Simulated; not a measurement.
# SnFe3N, a composed functional: a self-consistent calculation at fixed positions

Program: an electronic-structure code (development build), plane waves with its own PAW datasets. The cell is a known structure type with other elements put in, at an estimated volume. It was generated, and needn't be a real material.

## Input

Lengths are in Å, energies in eV and positions fractional. Keys for the starting density, mixing and convergence are left out.

```yaml
crystal:
  lattice:
    - [3.957973, 0.0, 0.0]
    - [0.0, 3.957973, 0.0]
    - [0.0, 0.0, 3.957973]
  atoms:
    - { symbol: Sn, position: [0.0, 0.0, 0.0] }
    - { symbol: Fe, position: [0.0, 0.5, 0.5], spin: 4.0 }
    - { symbol: Fe, position: [0.5, 0.0, 0.5], spin: 4.0 }
    - { symbol: Fe, position: [0.5, 0.5, 0.0], spin: 4.0 }
    - { symbol: "N", position: [0.5, 0.5, 0.5] }
kpoints:
  mp_grid: { grid: [5, 5, 5], shift: [0, 0, 0] }
magnetization:
  spin_polarized: true
scf:
  occupations: { method: fermi_dirac }
hamiltonian:
  pseudopotentials: { kind: paw }
  xc:
    exchange: hjs_pbesol
    correlation: pbesol
    exx: { coeff: 0.324, omega: 0.273 }
basis:
  ecutwfc: 420
```

## Result

- Free energy: -19738.1242 eV per cell, -3947.6248 eV per atom (its zero depends on the PAW datasets)
- Energy extrapolated to zero smearing: -19738.0882 eV per cell
- Valence electrons: 67
- k-points at the start of the run: 10
- Spin: collinear
- Total spin moment of the cell: about 8.2 μB

Electrons near each atom are the smooth valence density's integral over a sphere (radii in Å: Sn 1.40, Fe 1.40, N 1.02). The spheres may overlap, only waves up to 11 Å⁻¹ are summed, and the values aren't ionic charges. The spin moments are the program's own, from other spheres that don't overlap.

| Atom | Electrons | Spin moment, μB |
|---|---|---|
| Sn 1 | 12.52 | -0.14 |
| Fe 2 | 15.96 | 2.73 |
| Fe 3 | 15.96 | 2.73 |
| Fe 4 | 15.96 | 2.73 |
| N 5 | 5.12 | -0.02 |

Long-wave Fourier components of the smooth valence density, as its integral over the cell times exp(-iG·r), in electrons:

| h k l | d, Å | Re | Im |
|---|---|---|---|
| 0 0 1 | 3.958 | -6.94 | 0.00 |
| 0 1 0 | 3.958 | -6.94 | 0.00 |
| 1 0 0 | 3.958 | -6.94 | 0.00 |
| 0 1 1 | 2.799 | -0.18 | 0.00 |
| 0 1 -1 | 2.799 | -0.18 | 0.00 |
| 1 0 1 | 2.799 | -0.18 | 0.00 |
| 1 0 -1 | 2.799 | -0.18 | 0.00 |
| 1 1 0 | 2.799 | -0.18 | 0.00 |
| 1 -1 0 | 2.799 | -0.18 | 0.00 |
| 1 1 1 | 2.285 | 32.0 | 0.00 |
| 1 1 -1 | 2.285 | 32.0 | 0.00 |
| 1 -1 1 | 2.285 | 32.0 | 0.00 |
| 1 -1 -1 | 2.285 | 32.0 | 0.00 |
| 0 0 2 | 1.979 | 32.2 | 0.00 |

This state isn't known to be the ground state.
